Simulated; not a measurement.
# SnOYb3, r2SCAN: a self-consistent calculation at fixed positions

Program: an electronic-structure code (development build), plane waves with its own PAW datasets. The cell matches entry 1535981 of the Crystallography Open Database, at 1.042 times its volume per atom.

## Input

Lengths are in Å, energies in eV and positions fractional. Keys for the starting density, mixing and convergence are left out.

```yaml
crystal:
  lattice:
    - [4.90308, 0.0, 0.0]
    - [0.0, 4.90308, 0.0]
    - [0.0, 0.0, 4.90308]
  atoms:
    - { symbol: Sn, position: [0.0, 0.0, 0.0] }
    - { symbol: O, position: [0.5, 0.5, 0.5] }
    - { symbol: Yb, position: [0.0, 0.5, 0.5] }
    - { symbol: Yb, position: [0.5, 0.0, 0.5] }
    - { symbol: Yb, position: [0.5, 0.5, 0.0] }
kpoints:
  mp_grid: { grid: [4, 4, 4], shift: [0.0, 0.0, 0.0] }
magnetization:
  spin_polarized: false
scf:
  occupations: { method: fermi_dirac }
  lower_state_search: standard
hamiltonian:
  pseudopotentials: { kind: paw }
  xc: r2scan
basis:
  ecutwfc: 500
```

## Result

- Free energy: -48030.8638 eV per cell, -9606.1728 eV per atom (its zero depends on the PAW datasets)
- Energy extrapolated to zero smearing: -48030.7901 eV per cell
- Valence electrons: 92
- k-points at the start of the run: 10
- Spin: not polarised

Electrons near each atom are the smooth valence density's integral over a sphere (radii in Å: Sn 1.40, O 0.95, Yb 1.40). The spheres may overlap, only waves up to 11 Å⁻¹ are summed, and the values aren't ionic charges.

| Atom | Electrons |
|---|---|
| Sn 1 | 12.29 |
| O 2 | 5.68 |
| Yb 3 | 22.07 |
| Yb 4 | 22.07 |
| Yb 5 | 22.07 |

Long-wave Fourier components of the smooth valence density, as its integral over the cell times exp(-iG·r), in electrons:

| h k l | d, Å | Re | Im |
|---|---|---|---|
| 0 0 1 | 4.903 | -14.4 | 0.00 |
| 0 1 0 | 4.903 | -14.4 | 0.00 |
| 1 0 0 | 4.903 | -14.4 | 0.00 |
| 0 1 1 | 3.467 | -3.70 | 0.00 |
| 0 1 -1 | 3.467 | -3.70 | 0.00 |
| 1 0 1 | 3.467 | -3.70 | 0.00 |
| 1 0 -1 | 3.467 | -3.70 | 0.00 |
| 1 1 0 | 3.467 | -3.70 | 0.00 |
| 1 -1 0 | 3.467 | -3.70 | 0.00 |
| 1 1 1 | 2.831 | 51.1 | 0.00 |
| 1 1 -1 | 2.831 | 51.1 | 0.00 |
| 1 -1 1 | 2.831 | 51.1 | 0.00 |
| 1 -1 -1 | 2.831 | 51.1 | 0.00 |
| 0 0 2 | 2.451 | 53.8 | 0.00 |

This state isn't known to be the ground state.
